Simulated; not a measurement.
# Br6TmCs2, r2SCAN: a self-consistent calculation at fixed positions

Program: an electronic-structure code (development build), plane waves with its own PAW datasets. The cell is a known structure type with other elements put in, then strained and with its atoms displaced. It was generated, and needn't be a real material.

## Input

Lengths are in Å, energies in eV and positions fractional. Keys for the starting density, mixing and convergence are left out.

```yaml
crystal:
  lattice:
    - [7.563458, -0.014473, -0.002735]
    - [-3.794263, 6.557151, 0.009271]
    - [-0.002218, 0.007399, 6.136961]
  atoms:
    - { symbol: Br, position: [0.169649, 0.837171, 0.239553] }
    - { symbol: Br, position: [0.185084, 0.349539, 0.25] }
    - { symbol: Br, position: [0.668427, 0.831087, 0.243333] }
    - { symbol: Br, position: [0.840623, 0.17862, 0.750296] }
    - { symbol: Br, position: [0.339603, 0.178576, 0.746452] }
    - { symbol: Br, position: [0.83419, 0.656942, 0.749364] }
    - { symbol: Tm, position: [0.992833, 0.006752, 0.988323] }
    - { symbol: Cs, position: [0.664832, 0.326586, 0.244358] }
    - { symbol: Cs, position: [0.335227, 0.676191, 0.75305] }
kpoints:
  mp_grid: { grid: [3, 3, 3], shift: [0.0, 0.5, 0.5] }
magnetization:
  spin_polarized: false
scf:
  occupations: { method: gaussian, width: 0.2615 }
  lower_state_search: standard
hamiltonian:
  pseudopotentials: { kind: paw }
  xc: r2scan
basis:
  ecutwfc: 500
```

## Result

- Free energy: -41066.3857 eV per cell, -4562.9317 eV per atom (its zero depends on the PAW datasets)
- Energy extrapolated to zero smearing: -41066.1307 eV per cell
- Valence electrons: 83
- k-points at the start of the run: 14
- Spin: not polarised

Electrons near each atom are the smooth valence density's integral over a sphere (radii in Å: Br 1.40, Tm 1.40, Cs 1.40). The spheres may overlap, only waves up to 11 Å⁻¹ are summed, and the values aren't ionic charges.

| Atom | Electrons |
|---|---|
| Br 1 | 6.07 |
| Br 2 | 6.06 |
| Br 3 | 6.11 |
| Br 4 | 6.14 |
| Br 5 | 6.08 |
| Br 6 | 6.08 |
| Tm 7 | 20.87 |
| Cs 8 | 6.68 |
| Cs 9 | 6.68 |

Long-wave Fourier components of the smooth valence density, as its integral over the cell times exp(-iG·r), in electrons:

| h k l | d, Å | Re | Im |
|---|---|---|---|
| 1 -1 0 | 6.561 | 19.1 | 1.43 |
| 0 1 0 | 6.550 | 18.7 | -1.12 |
| 1 0 0 | 6.539 | 18.9 | 0.56 |
| 0 0 1 | 6.137 | 21.2 | 1.50 |
| 1 -1 -1 | 4.486 | 19.0 | 0.72 |
| 0 1 1 | 4.484 | 18.3 | 0.59 |
| 1 -1 1 | 4.478 | 17.5 | 2.43 |
| 1 0 1 | 4.476 | 19.0 | 2.84 |
| 1 0 -1 | 4.474 | 18.0 | -1.04 |
| 0 1 -1 | 4.473 | 19.0 | -1.30 |
| 1 -2 0 | 3.788 | 17.9 | 2.34 |
| 2 -1 0 | 3.782 | 17.9 | 1.88 |
| 1 1 0 | 3.775 | 18.1 | 0.42 |
| 2 -2 0 | 3.280 | 3.28 | 2.95 |

This state isn't known to be the ground state.
